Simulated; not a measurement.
# Pb2Br2Te2, PBE: a self-consistent calculation at fixed positions

Program: an electronic-structure code (development build), plane waves with its own PAW datasets. The cell is a known structure type with other elements put in, at an estimated volume. It was generated, and needn't be a real material.

## Input

Lengths are in Å, energies in eV and positions fractional. Keys for the starting density, mixing and convergence are left out.

```yaml
crystal:
  lattice:
    - [4.41385, 0.0, 0.0]
    - [0.0, 4.41385, 0.0]
    - [0.0, 0.0, 9.166441]
  atoms:
    - { symbol: Pb, position: [0.25, 0.25, 0.16392] }
    - { symbol: Pb, position: [0.75, 0.75, 0.83608] }
    - { symbol: Br, position: [0.25, 0.25, 0.66297] }
    - { symbol: Br, position: [0.75, 0.75, 0.33703] }
    - { symbol: Te, position: [0.75, 0.25, 0.0] }
    - { symbol: Te, position: [0.25, 0.75, 0.0] }
kpoints:
  mp_grid: { grid: [4, 4, 2], shift: [0.5, 0.5, 0.0] }
magnetization:
  spin_polarized: false
scf:
  occupations: { method: fermi_dirac }
  lower_state_search: "off"
hamiltonian:
  pseudopotentials: { kind: paw }
  xc: pbe
basis:
  ecutwfc: 420
```

## Result

- Free energy: -43334.6442 eV per cell, -7222.4407 eV per atom (its zero depends on the PAW datasets)
- Energy extrapolated to zero smearing: -43334.5903 eV per cell
- Valence electrons: 74
- k-points at the start of the run: 6
- Spin: not polarised

Electrons near each atom are the smooth valence density's integral over a sphere (radii in Å: Pb 1.40, Br 1.40, Te 1.40). The spheres may overlap, only waves up to 11 Å⁻¹ are summed, and the values aren't ionic charges.

| Atom | Electrons |
|---|---|
| Pb 1 | 12.30 |
| Pb 2 | 12.30 |
| Br 3 | 5.97 |
| Br 4 | 5.97 |
| Te 5 | 14.48 |
| Te 6 | 14.48 |

Long-wave Fourier components of the smooth valence density, as its integral over the cell times exp(-iG·r), in electrons:

| h k l | d, Å | Re | Im |
|---|---|---|---|
| 0 0 1 | 9.166 | 36.2 | 0.00 |
| 0 0 2 | 4.583 | 10.5 | 0.00 |
| 0 1 1 | 3.977 | -8.82 | 0.00 |
| 0 1 -1 | 3.977 | 8.82 | 0.00 |
| 1 0 1 | 3.977 | -8.82 | 0.00 |
| 1 0 -1 | 3.977 | 8.82 | 0.00 |
| 0 1 2 | 3.179 | -19.6 | 0.00 |
| 0 1 -2 | 3.179 | 19.6 | 0.00 |
| 1 0 2 | 3.179 | -19.6 | 0.00 |
| 1 0 -2 | 3.179 | 19.6 | 0.00 |
| 1 1 0 | 3.121 | -2.20 | 0.00 |
| 1 -1 0 | 3.121 | 2.20 | 0.00 |
| 0 0 3 | 3.055 | 9.72 | 0.00 |
| 1 1 1 | 2.954 | 13.8 | 0.00 |

This state isn't known to be the ground state.
